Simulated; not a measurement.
# F6CoSn, RPBE: a self-consistent calculation at fixed positions

Program: an electronic-structure code (development build), plane waves with its own PAW datasets. The cell is a known structure type with other elements put in, at an estimated volume. It was generated, and needn't be a real material.

## Input

Lengths are in Å, energies in eV and positions fractional. Keys for the starting density, mixing and convergence are left out.

```yaml
crystal:
  lattice:
    - [5.248049, 0.0, 0.0]
    - [-2.624025, 4.54495, 0.0]
    - [-2.624025, 1.514983, 4.668145]
  atoms:
    - { symbol: F, position: [0.421, 0.981, 0.249] }
    - { symbol: F, position: [0.019, 0.191, 0.249] }
    - { symbol: F, position: [0.809, 0.579, 0.249] }
    - { symbol: F, position: [0.579, 0.019, 0.751] }
    - { symbol: F, position: [0.981, 0.809, 0.751] }
    - { symbol: F, position: [0.191, 0.421, 0.751] }
    - { symbol: Co, position: [0.5, 0.5, 0.5] }
    - { symbol: Sn, position: [0.0, 0.0, 0.0] }
kpoints:
  mp_grid: { grid: [4, 4, 4], shift: [0.0, 0.0, 0.0] }
magnetization:
  spin_polarized: false
scf:
  occupations: { method: fermi_dirac }
  lower_state_search: "off"
hamiltonian:
  pseudopotentials: { kind: paw }
  xc: rpbe
basis:
  ecutwfc: 420
```

## Result

- Free energy: -16023.7820 eV per cell, -2002.9727 eV per atom (its zero depends on the PAW datasets)
- Energy extrapolated to zero smearing: -16023.6274 eV per cell
- Valence electrons: 73
- k-points at the start of the run: 14
- Spin: not polarised

Electrons near each atom are the smooth valence density's integral over a sphere (radii in Å: F 0.96, Co 1.39, Sn 1.40). The spheres may overlap, only waves up to 11 Å⁻¹ are summed, and the values aren't ionic charges.

| Atom | Electrons |
|---|---|
| F 1 | 6.69 |
| F 2 | 6.69 |
| F 3 | 6.69 |
| F 4 | 6.69 |
| F 5 | 6.69 |
| F 6 | 6.69 |
| Co 7 | 15.49 |
| Sn 8 | 12.74 |

Long-wave Fourier components of the smooth valence density, as its integral over the cell times exp(-iG·r), in electrons:

| h k l | d, Å | Re | Im |
|---|---|---|---|
| 0 0 1 | 4.668 | -3.73 | 0.00 |
| 0 1 0 | 4.323 | 1.92 | 0.00 |
| 1 -1 -1 | 4.323 | 1.92 | 0.00 |
| 1 0 0 | 4.323 | 1.92 | 0.00 |
| 0 1 1 | 3.812 | 18.9 | 0.00 |
| 1 0 -1 | 3.812 | 18.9 | 0.00 |
| 1 -1 0 | 3.812 | 18.9 | 0.00 |
| 0 1 -1 | 2.774 | 23.0 | 0.00 |
| 1 0 1 | 2.774 | 23.0 | 0.00 |
| 1 -1 -2 | 2.774 | 23.0 | 0.00 |
| 1 1 0 | 2.624 | 5.37 | 0.00 |
| 1 -2 -1 | 2.624 | 5.37 | 0.00 |
| 2 -1 -1 | 2.624 | 5.37 | 0.00 |
| 0 1 2 | 2.385 | -8.99 | 0.00 |

This state isn't known to be the ground state.
